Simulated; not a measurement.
# As2Sr2Zn6, PBEsol: a self-consistent calculation at fixed positions

Program: an electronic-structure code (development build), plane waves with its own PAW datasets. The cell is a known structure type with other elements put in, at an estimated volume. It was generated, and needn't be a real material.

## Input

Lengths are in Å, energies in eV and positions fractional. Keys for the starting density, mixing and convergence are left out.

```yaml
crystal:
  lattice:
    - [2.889443, 5.004662, 0.0]
    - [-2.889443, 5.004662, 0.0]
    - [0.0, -3.336441, 5.693152]
  atoms:
    - { symbol: As, position: [0.3386, 0.3386, 0.0158] }
    - { symbol: As, position: [0.6614, 0.6614, 0.9842] }
    - { symbol: Sr, position: [0.139, 0.139, 0.417] }
    - { symbol: Sr, position: [0.861, 0.861, 0.583] }
    - { symbol: Zn, position: [0.2987, 0.5477, 0.7821] }
    - { symbol: Zn, position: [0.9357, 0.2987, 0.7821] }
    - { symbol: Zn, position: [0.5477, 0.9357, 0.7821] }
    - { symbol: Zn, position: [0.7013, 0.4523, 0.2179] }
    - { symbol: Zn, position: [0.0643, 0.7013, 0.2179] }
    - { symbol: Zn, position: [0.4523, 0.0643, 0.2179] }
kpoints:
  mp_grid: { grid: [4, 4, 3], shift: [0.0, 0.0, 0.5] }
magnetization:
  spin_polarized: false
scf:
  occupations: { method: gaussian, width: 0.2167 }
  lower_state_search: "off"
hamiltonian:
  pseudopotentials: { kind: paw }
  xc: pbesol
basis:
  ecutwfc: 420
```

## Result

- Free energy: -36282.0964 eV per cell, -3628.2096 eV per atom (its zero depends on the PAW datasets)
- Energy extrapolated to zero smearing: -36282.0432 eV per cell
- Valence electrons: 122
- k-points at the start of the run: 26
- Spin: not polarised

Electrons near each atom are the smooth valence density's integral over a sphere (radii in Å: As 1.40, Sr 1.40, Zn 1.40). The spheres may overlap, only waves up to 11 Å⁻¹ are summed, and the values aren't ionic charges.

| Atom | Electrons |
|---|---|
| As 1 | 15.17 |
| As 2 | 15.17 |
| Sr 3 | 8.60 |
| Sr 4 | 8.60 |
| Zn 5 | 11.91 |
| Zn 6 | 11.92 |
| Zn 7 | 11.92 |
| Zn 8 | 11.91 |
| Zn 9 | 11.92 |
| Zn 10 | 11.92 |

Long-wave Fourier components of the smooth valence density, as its integral over the cell times exp(-iG·r), in electrons:

| h k l | d, Å | Re | Im |
|---|---|---|---|
| 0 0 1 | 5.693 | 25.4 | 0.00 |
| 0 1 0 | 4.803 | -11.2 | 0.00 |
| 1 0 0 | 4.803 | -11.2 | 0.00 |
| 1 1 -1 | 4.803 | -11.2 | 0.00 |
| 0 1 -1 | 4.318 | -19.5 | 0.00 |
| 1 0 -1 | 4.318 | -19.5 | 0.00 |
| 1 1 0 | 4.318 | -19.5 | 0.00 |
| 0 1 1 | 3.248 | -19.0 | 0.00 |
| 1 0 1 | 3.248 | -19.0 | 0.00 |
| 1 1 -2 | 3.248 | -19.0 | 0.00 |
| 1 2 -1 | 2.889 | 5.29 | 0.00 |
| 1 -1 0 | 2.889 | 5.30 | 0.00 |
| 2 1 -1 | 2.889 | 5.30 | 0.00 |
| 0 0 2 | 2.847 | -21.5 | 0.00 |

This state isn't known to be the ground state.
